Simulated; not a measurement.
# Be2Na2Ti2O, PBE with spin-orbit coupling: a self-consistent calculation at fixed positions

Program: an electronic-structure code (development build), plane waves with its own PAW datasets. The cell is a known structure type with other elements put in, at an estimated volume. It was generated, and needn't be a real material.

## Input

Lengths are in Å, energies in eV and positions fractional. Keys for the starting density, mixing and convergence are left out.

```yaml
crystal:
  lattice:
    - [0.0, 3.6986003, 0.0]
    - [3.6986003, 0.0, 0.0]
    - [1.84929965, 1.84929965, -7.37383101]
  atoms:
    - { symbol: Be, position: [0.12149, 0.12149, 0.75702] }
    - { symbol: Be, position: [0.87851, 0.87851, 0.24298] }
    - { symbol: Na, position: [0.3188, 0.3188, 0.3624] }
    - { symbol: Na, position: [0.6812, 0.6812, 0.6376] }
    - { symbol: Ti, position: [0.5, 0.0, 0.0], spin: 1, spin_axis: [0.0, 1.0, 0.0] }
    - { symbol: Ti, position: [0.0, 0.5, 0.0], spin: 1, spin_axis: [0.0, 1.0, 0.0] }
    - { symbol: O, position: [0.5, 0.5, 0.0] }
kpoints:
  mp_grid: { grid: [5, 5, 3], shift: [0.5, 0.5, 0.5] }
magnetization:
  noncollinear: true
  spin_orbit: true
scf:
  occupations: { method: fermi_dirac }
hamiltonian:
  pseudopotentials: { kind: paw_fr }
  xc: pbe
basis:
  ecutwfc: 420
```

## Result

The moments were held by a constraint that the input above leaves out: spin_locking {"lock_directions": true}.

- Free energy: -8723.7168 eV per cell, -1246.2453 eV per atom (its zero depends on the PAW datasets)
- Energy extrapolated to zero smearing: -8723.6329 eV per cell
- Valence electrons: 52
- k-points at the start of the run: 38
- Spin: spinor wavefunctions, with every site's spin moment under 0.01 μB

Electrons near each atom are the smooth valence density's integral over a sphere (radii in Å: Be 1.31, Na 1.40, Ti 1.40, O 0.95). The spheres may overlap, only waves up to 11 Å⁻¹ are summed, and the values aren't ionic charges.

| Atom | Electrons |
|---|---|
| Be 1 | 1.75 |
| Be 2 | 1.75 |
| Na 3 | 8.45 |
| Na 4 | 8.45 |
| Ti 5 | 11.96 |
| Ti 6 | 11.96 |
| O 7 | 6.01 |

Long-wave Fourier components of the smooth valence density, as its integral over the cell times exp(-iG·r), in electrons:

| h k l | d, Å | Re | Im |
|---|---|---|---|
| 0 0 1 | 7.374 | 16.8 | 0.00 |
| 0 0 2 | 3.687 | 17.6 | 0.00 |
| 0 1 0 | 3.587 | -9.45 | 0.00 |
| 0 1 1 | 3.587 | -9.45 | 0.00 |
| 1 0 0 | 3.587 | -9.45 | 0.00 |
| 1 0 1 | 3.587 | -9.45 | 0.00 |
| 0 1 2 | 2.955 | 7.84 | 0.00 |
| 0 1 -1 | 2.955 | 7.84 | 0.00 |
| 1 0 2 | 2.955 | 7.84 | 0.00 |
| 1 0 -1 | 2.955 | 7.84 | 0.00 |
| 1 1 1 | 2.615 | 4.16 | 0.00 |
| 1 -1 0 | 2.615 | 4.16 | 0.00 |
| 1 1 0 | 2.465 | -16.1 | 0.00 |
| 1 1 2 | 2.465 | -16.1 | 0.00 |
